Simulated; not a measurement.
# Bi2O2Co2, r2SCAN: a self-consistent calculation at fixed positions

Program: an electronic-structure code (development build), plane waves with its own PAW datasets. The cell is a known structure type with other elements put in, then strained and with its atoms displaced. It was generated, and needn't be a real material.

## Input

Lengths are in Å, energies in eV and positions fractional. Keys for the starting density, mixing and convergence are left out.

```yaml
crystal:
  lattice:
    - [3.544424, -0.00644, 0.012866]
    - [-0.00644, 3.435597, -0.005631]
    - [0.026617, -0.01165, 7.420528]
  atoms:
    - { symbol: Bi, position: [0.973402, 0.458324, 0.165517] }
    - { symbol: Bi, position: [0.453297, 0.001364, 0.847445] }
    - { symbol: O, position: [0.026078, 0.021939, 0.995472] }
    - { symbol: O, position: [0.493023, 0.550961, 0.012943] }
    - { symbol: Co, position: [0.030397, 0.515782, 0.653636] }
    - { symbol: Co, position: [0.483813, 0.037741, 0.356833] }
kpoints:
  mp_grid: { grid: [5, 5, 3], shift: [0.5, 0.0, 0.0] }
magnetization:
  spin_polarized: true
scf:
  occupations: { method: fermi_dirac }
hamiltonian:
  pseudopotentials: { kind: paw }
  xc: r2scan
basis:
  ecutwfc: 500
```

## Result

- Free energy: -36211.9495 eV per cell, -6035.3249 eV per atom (its zero depends on the PAW datasets)
- Energy extrapolated to zero smearing: -36211.9279 eV per cell
- Valence electrons: 76
- k-points at the start of the run: 38
- Spin: collinear
- Total spin moment of the cell: about 3.8 μB

Electrons near each atom are the smooth valence density's integral over a sphere (radii in Å: Bi 1.40, O 0.95, Co 1.39). The spheres may overlap, only waves up to 11 Å⁻¹ are summed, and the values aren't ionic charges. The spin moments are the program's own, from other spheres that don't overlap.

| Atom | Electrons | Spin moment, μB |
|---|---|---|
| Bi 1 | 13.27 | 0.00 |
| Bi 2 | 13.51 | 0.00 |
| O 3 | 6.06 | 0.00 |
| O 4 | 5.97 | 0.01 |
| Co 5 | 16.19 | 1.93 |
| Co 6 | 16.19 | 1.93 |

Long-wave Fourier components of the smooth valence density, as its integral over the cell times exp(-iG·r), in electrons:

| h k l | d, Å | Re | Im |
|---|---|---|---|
| 0 0 1 | 7.420 | 6.49 | -0.25 |
| 0 0 2 | 3.710 | -6.31 | 0.66 |
| 1 0 0 | 3.544 | 0.03 | -6.10 |
| 0 1 0 | 3.436 | 0.21 | -3.36 |
| 1 0 1 | 3.207 | 4.52 | 7.89 |
| 1 0 -1 | 3.189 | -3.91 | -6.72 |
| 0 1 -1 | 3.121 | 5.47 | 7.04 |
| 0 1 1 | 3.114 | -4.63 | -5.33 |
| 1 0 2 | 2.572 | -0.63 | -32.1 |
| 1 0 -2 | 2.554 | -4.11 | 32.6 |
| 0 1 -2 | 2.525 | -0.06 | -31.9 |
| 0 1 2 | 2.517 | 5.11 | 35.3 |
| 0 0 3 | 2.474 | 16.6 | -1.20 |
| 1 -1 0 | 2.471 | -26.3 | -2.66 |

This state isn't known to be the ground state.
